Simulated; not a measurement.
# Ga6Tb2, PBE +U: a self-consistent calculation at fixed positions

Program: an electronic-structure code (development build), plane waves with its own PAW datasets. The cell is a known structure type with other elements put in, at an estimated volume. It was generated, and needn't be a real material.

## Input

Lengths are in Å, energies in eV and positions fractional. Keys for the starting density, mixing and convergence are left out.

```yaml
crystal:
  lattice:
    - [4.22218626, 4.22218626, 0.0]
    - [0.0, 4.22218626, 4.22218626]
    - [4.22218626, 0.0, 4.22218626]
  atoms:
    - { symbol: Ga, position: [0.0, 0.5, 0.0] }
    - { symbol: Ga, position: [0.5, 0.0, 0.5] }
    - { symbol: Ga, position: [0.0, 0.0, 0.5] }
    - { symbol: Ga, position: [0.5, 0.5, 0.0] }
    - { symbol: Ga, position: [0.0, 0.5, 0.5] }
    - { symbol: Ga, position: [0.5, 0.0, 0.0] }
    - { symbol: Tb, position: [0.0, 0.0, 0.0], spin: 6.0 }
    - { symbol: Tb, position: [0.5, 0.5, 0.5], spin: -6.0 }
kpoints:
  mp_grid: { grid: [4, 4, 4], shift: [0.0, 0.0, 0.0] }
magnetization:
  spin_polarized: true
scf:
  occupations: { method: fermi_dirac }
hamiltonian:
  pseudopotentials: { kind: paw }
  xc: pbe
  hubbard:
    projectors: all-electron-ortho-atomic
    sites: [{ species: Tb, l: f, u_eff: 6.55 }]
basis:
  ecutwfc: 420
```

## Result

- Free energy: -42588.9195 eV per cell, -5323.6149 eV per atom (its zero depends on the PAW datasets)
- Energy extrapolated to zero smearing: -42588.8655 eV per cell
- Valence electrons: 116
- k-points at the start of the run: 36 (the crystal's symmetry wasn't imposed)
- Spin: collinear
- Total spin moment of the cell: about 0.0 μB

Electrons near each atom are the smooth valence density's integral over a sphere (radii in Å: Ga 1.40, Tb 1.40). The spheres may overlap, only waves up to 11 Å⁻¹ are summed, and the values aren't ionic charges. The spin moments are the program's own, from other spheres that don't overlap.

| Atom | Electrons | Spin moment, μB |
|---|---|---|
| Ga 1 | 11.99 | 0.00 |
| Ga 2 | 11.99 | 0.00 |
| Ga 3 | 11.99 | 0.00 |
| Ga 4 | 11.99 | 0.00 |
| Ga 5 | 11.99 | 0.00 |
| Ga 6 | 11.99 | 0.00 |
| Tb 7 | 16.79 | 6.08 |
| Tb 8 | 16.79 | -6.08 |

Long-wave Fourier components of the smooth valence density, as its integral over the cell times exp(-iG·r), in electrons:

| h k l | d, Å | Re | Im |
|---|---|---|---|
| 0 1 1 | 4.222 | 7.46 | 0.00 |
| 1 0 1 | 4.222 | 7.46 | 0.00 |
| 1 1 0 | 4.222 | 7.47 | 0.00 |
| 1 2 1 | 2.986 | 4.65 | 0.00 |
| 2 1 1 | 2.986 | 4.65 | 0.00 |
| 0 1 -1 | 2.986 | 4.65 | 0.00 |
| 1 0 -1 | 2.986 | 4.65 | 0.00 |
| 1 1 2 | 2.986 | 4.63 | 0.00 |
| 1 -1 0 | 2.986 | 4.63 | 0.00 |
| 0 0 2 | 2.438 | 66.8 | 0.00 |
| 0 2 0 | 2.438 | 66.8 | 0.00 |
| 2 0 0 | 2.438 | 66.8 | 0.00 |
| 2 2 2 | 2.438 | 66.8 | 0.00 |
| 0 2 2 | 2.111 | 59.4 | 0.00 |

This state isn't known to be the ground state. An open f shell has many self-consistent states, and a run often ends in a higher one.
